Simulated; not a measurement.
# Sc2S2, r2SCAN: a self-consistent calculation at fixed positions

Program: an electronic-structure code (development build), plane waves with its own PAW datasets. The cell is disordered. It was generated, and needn't be a real material.

## Input

Lengths are in Å, energies in eV and positions fractional. Keys for the starting density, mixing and convergence are left out.

```yaml
crystal:
  lattice:
    - [4.01888, 0.209087, 0.038707]
    - [0.068939, 5.294486, -0.472322]
    - [0.227038, 0.258856, 3.241243]
  atoms:
    - { symbol: Sc, position: [0.185018, 0.897613, 0.027582] }
    - { symbol: Sc, position: [0.680572, 0.600764, 0.475785] }
    - { symbol: S, position: [0.090468, 0.37263, 0.930172] }
    - { symbol: S, position: [0.741584, 0.119893, 0.541372] }
kpoints:
  mp_grid: { grid: [5, 4, 6], shift: [0.0, 0.0, 0.5] }
magnetization:
  spin_polarized: false
scf:
  occupations: { method: gaussian, width: 0.027 }
  lower_state_search: "off"
hamiltonian:
  pseudopotentials: { kind: paw }
  xc: r2scan
basis:
  ecutwfc: 500
```

## Result

- Free energy: -6096.3594 eV per cell, -1524.0899 eV per atom (its zero depends on the PAW datasets)
- Energy extrapolated to zero smearing: -6096.3586 eV per cell
- Valence electrons: 34
- k-points at the start of the run: 60
- Spin: not polarised

Electrons near each atom are the smooth valence density's integral over a sphere (radii in Å: Sc 1.40, S 1.32). The spheres may overlap, only waves up to 11 Å⁻¹ are summed, and the values aren't ionic charges.

| Atom | Electrons |
|---|---|
| Sc 1 | 9.67 |
| Sc 2 | 9.71 |
| S 3 | 5.48 |
| S 4 | 5.47 |

Long-wave Fourier components of the smooth valence density, as the integral over the cell of the density times exp(-iG·r), in electrons:

| h k l | d, Å | Re | Im |
|---|---|---|---|
| 0 1 0 | 5.305 | 0.09 | 4.13 |
| 1 0 0 | 4.002 | 2.82 | 1.67 |
| 1 1 0 | 3.299 | 3.53 | -8.39 |
| 0 0 1 | 3.248 | -0.21 | -0.17 |
| 1 -1 0 | 3.100 | 1.57 | -4.73 |
| 0 1 -1 | 2.787 | 4.07 | 0.40 |
| 0 1 1 | 2.753 | 8.48 | -0.29 |
| 0 2 0 | 2.652 | 3.52 | 0.05 |
| 1 0 1 | 2.632 | 6.01 | -12.4 |
| 1 0 -1 | 2.424 | 5.62 | -12.1 |
| 1 1 1 | 2.388 | 1.56 | -0.10 |
| 1 -1 1 | 2.329 | -6.57 | -2.87 |
| 1 2 0 | 2.280 | 10.5 | 5.27 |
| 1 1 -1 | 2.247 | 4.23 | 1.94 |

This state isn't known to be the ground state.
